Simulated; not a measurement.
# GaMn3C, a composed functional: a self-consistent calculation at fixed positions

Program: an electronic-structure code (development build), plane waves with its own PAW datasets. The cell is strained, with displaced atoms. It was generated, and needn't be a real material.

## Input

Lengths are in Å, energies in eV and positions fractional. Keys for the starting density, mixing and convergence are left out.

```yaml
crystal:
  lattice:
    - [3.81054, -0.040288, -0.046422]
    - [-0.040288, 3.771047, 0.050962]
    - [-0.046422, 0.050962, 3.815351]
  atoms:
    - { symbol: Ga, position: [0.009148, 0.997023, 0.013971] }
    - { symbol: Mn, position: [0.005022, 0.496179, 0.51322] }
    - { symbol: Mn, position: [0.517116, 0.00797, 0.509573] }
    - { symbol: Mn, position: [0.502976, 0.49533, 0.999329] }
    - { symbol: C, position: [0.500279, 0.508549, 0.492535] }
kpoints:
  mp_grid: { grid: [5, 5, 5], shift: [0.0, 0.5, 0.0] }
magnetization:
  spin_polarized: false
scf:
  occupations: { method: cold, width: 0.0101 }
  lower_state_search: "off"
hamiltonian:
  pseudopotentials: { kind: paw }
  xc: { exchange: { rpw86: 0.51, slater: 0.49 }, correlation: pbesol }
basis:
  ecutwfc: 420
```

## Result

- Free energy: -15620.5875 eV per cell, -3124.1175 eV per atom (its zero depends on the PAW datasets)
- Energy extrapolated to zero smearing: -15620.5876 eV per cell
- Valence electrons: 62
- k-points at the start of the run: 63
- Spin: not polarised

Electrons near each atom are the smooth valence density's integral over a sphere (radii in Å: Ga 1.40, Mn 1.40, C 1.06). The spheres may overlap, only waves up to 11 Å⁻¹ are summed, and the values aren't ionic charges.

| Atom | Electrons |
|---|---|
| Ga 1 | 12.31 |
| Mn 2 | 15.31 |
| Mn 3 | 15.37 |
| Mn 4 | 15.31 |
| C 5 | 4.43 |

Long-wave Fourier components of the smooth valence density, as its integral over the cell times exp(-iG·r), in electrons:

| h k l | d, Å | Re | Im |
|---|---|---|---|
| 0 0 1 | 3.813 | -4.47 | 0.72 |
| 1 0 0 | 3.809 | -4.44 | 0.54 |
| 0 1 0 | 3.769 | -4.47 | -0.89 |
| 1 0 -1 | 2.728 | 0.94 | -0.59 |
| 0 1 1 | 2.717 | 0.96 | -0.44 |
| 1 -1 0 | 2.708 | 0.92 | 0.09 |
| 1 0 1 | 2.663 | 0.76 | -1.50 |
| 1 1 0 | 2.652 | 1.02 | 1.25 |
| 0 1 -1 | 2.646 | 0.80 | 1.38 |
| 1 -1 -1 | 2.246 | 31.0 | -0.10 |
| 1 1 1 | 2.179 | 29.9 | -3.29 |
| 1 1 -1 | 2.175 | 30.1 | 0.39 |
| 1 -1 1 | 2.171 | 29.8 | -3.77 |
| 0 0 2 | 1.907 | 28.7 | -3.01 |

This state isn't known to be the ground state.
